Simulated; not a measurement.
# Bi8Rh4, a composed functional: a self-consistent calculation at fixed positions

Program: an electronic-structure code (development build), plane waves with its own PAW datasets. The cell matches entry 1540264 of the Crystallography Open Database, at 0.990 times its volume per atom.

## Input

Lengths are in Å, energies in eV and positions fractional. Keys for the starting density, mixing and convergence are left out.

```yaml
crystal:
  lattice:
    - [6.89854968, 0.0, 0.0]
    - [0.0, 6.7727536, 0.0]
    - [-3.22930115, 0.0, 6.14178954]
  atoms:
    - { symbol: Bi, position: [0.354, 0.359, 0.168] }
    - { symbol: Bi, position: [0.646, 0.859, 0.332] }
    - { symbol: Bi, position: [0.646, 0.641, 0.832] }
    - { symbol: Bi, position: [0.354, 0.141, 0.668] }
    - { symbol: Bi, position: [0.162, 0.638, 0.368] }
    - { symbol: Bi, position: [0.838, 0.138, 0.132] }
    - { symbol: Bi, position: [0.838, 0.362, 0.632] }
    - { symbol: Bi, position: [0.162, 0.862, 0.868] }
    - { symbol: Rh, position: [0.27, 0.0, 0.28] }
    - { symbol: Rh, position: [0.73, 0.5, 0.22] }
    - { symbol: Rh, position: [0.73, 0.0, 0.72] }
    - { symbol: Rh, position: [0.27, 0.5, 0.78] }
kpoints:
  mp_grid: { grid: [3, 3, 3], shift: [0.5, 0.0, 0.5] }
magnetization:
  spin_polarized: false
scf:
  occupations: { method: fermi_dirac }
  lower_state_search: "off"
hamiltonian:
  pseudopotentials: { kind: paw }
  xc: { exchange: { rpbe: 0.54, pbe: 0.46 }, correlation: pbe }
basis:
  ecutwfc: 420
```

## Result

- Free energy: -124868.7835 eV per cell, -10405.7320 eV per atom (its zero depends on the PAW datasets)
- Energy extrapolated to zero smearing: -124868.7065 eV per cell
- Valence electrons: 188
- k-points at the start of the run: 10
- Spin: not polarised

Electrons near each atom are the smooth valence density's integral over a sphere (radii in Å: Bi 1.40, Rh 1.40). The spheres may overlap, only waves up to 11 Å⁻¹ are summed, and the values aren't ionic charges.

| Atom | Electrons |
|---|---|
| Bi 1 | 12.97 |
| Bi 2 | 12.97 |
| Bi 3 | 12.97 |
| Bi 4 | 12.97 |
| Bi 5 | 12.90 |
| Bi 6 | 12.90 |
| Bi 7 | 12.90 |
| Bi 8 | 12.90 |
| Rh 9 | 16.41 |
| Rh 10 | 16.41 |
| Rh 11 | 16.41 |
| Rh 12 | 16.41 |

Long-wave Fourier components of the smooth valence density, as its integral over the cell times exp(-iG·r), in electrons:

| h k l | d, Å | Re | Im |
|---|---|---|---|
| 1 0 0 | 6.106 | -11.7 | 0.00 |
| 0 1 1 | 4.550 | -4.81 | 0.00 |
| 0 1 -1 | 4.550 | -4.81 | 0.00 |
| 1 1 0 | 4.535 | 1.50 | 0.00 |
| 1 -1 0 | 4.535 | -1.50 | 0.00 |
| 1 1 -1 | 4.458 | 36.2 | 0.00 |
| 1 -1 -1 | 4.458 | 36.2 | 0.00 |
| 1 0 -2 | 3.466 | -8.32 | 0.00 |
| 0 2 0 | 3.386 | 34.4 | 0.00 |
| 1 1 1 | 3.163 | -0.57 | 0.00 |
| 1 -1 1 | 3.163 | -0.57 | 0.00 |
| 1 1 -2 | 3.086 | 8.27 | 0.00 |
| 1 -1 -2 | 3.086 | -8.27 | 0.00 |
| 2 1 -1 | 3.072 | -3.07 | 0.00 |

This state isn't known to be the ground state.
